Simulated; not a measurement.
# YbC, r2SCAN: a self-consistent calculation at fixed positions

Program: an electronic-structure code (development build), plane waves with its own PAW datasets. The cell is a known structure type with other elements put in, at an estimated volume. It was generated, and needn't be a real material.

## Input

Lengths are in Å, energies in eV and positions fractional. Keys for the starting density, mixing and convergence are left out.

```yaml
crystal:
  lattice:
    - [0.0, 2.493072, 2.493072]
    - [2.493072, 0.0, 2.493072]
    - [2.493072, 2.493072, 0.0]
  atoms:
    - { symbol: Yb, position: [0.0, 0.0, 0.0] }
    - { symbol: C, position: [0.5, 0.5, 0.5] }
kpoints:
  mp_grid: { grid: [6, 6, 6], shift: [0.0, 0.0, 0.0] }
magnetization:
  spin_polarized: false
scf:
  occupations: { method: gaussian, width: 0.0543 }
  lower_state_search: standard
hamiltonian:
  pseudopotentials: { kind: paw }
  xc: r2scan
basis:
  ecutwfc: 500
```

## Result

- Free energy: -14057.0314 eV per cell, -7028.5157 eV per atom (its zero depends on the PAW datasets)
- Energy extrapolated to zero smearing: -14057.0262 eV per cell
- Valence electrons: 28
- k-points at the start of the run: 16
- Spin: not polarised

Electrons near each atom are the smooth valence density's integral over a sphere (radii in Å: Yb 1.40, C 1.06). The spheres may overlap, only waves up to 11 Å⁻¹ are summed, and the values aren't ionic charges.

| Atom | Electrons |
|---|---|
| Yb 1 | 22.15 |
| C 2 | 3.59 |

Long-wave Fourier components of the smooth valence density, as its integral over the cell times exp(-iG·r), in electrons:

| h k l | d, Å | Re | Im |
|---|---|---|---|
| 0 0 1 | 2.879 | 13.7 | 0.00 |
| 0 1 0 | 2.879 | 13.7 | 0.00 |
| 1 0 0 | 2.879 | 13.7 | 0.00 |
| 1 1 1 | 2.879 | 13.7 | 0.00 |
| 0 1 1 | 2.493 | 16.3 | 0.00 |
| 1 0 1 | 2.493 | 16.3 | 0.00 |
| 1 1 0 | 2.493 | 16.3 | 0.00 |
| 0 1 -1 | 1.763 | 10.9 | 0.00 |
| 1 0 -1 | 1.763 | 10.9 | 0.00 |
| 1 1 2 | 1.763 | 10.9 | 0.00 |
| 1 2 1 | 1.763 | 10.9 | 0.00 |
| 1 -1 0 | 1.763 | 10.9 | 0.00 |
| 2 1 1 | 1.763 | 10.9 | 0.00 |
| 0 1 2 | 1.503 | 7.57 | 0.00 |

This state isn't known to be the ground state.
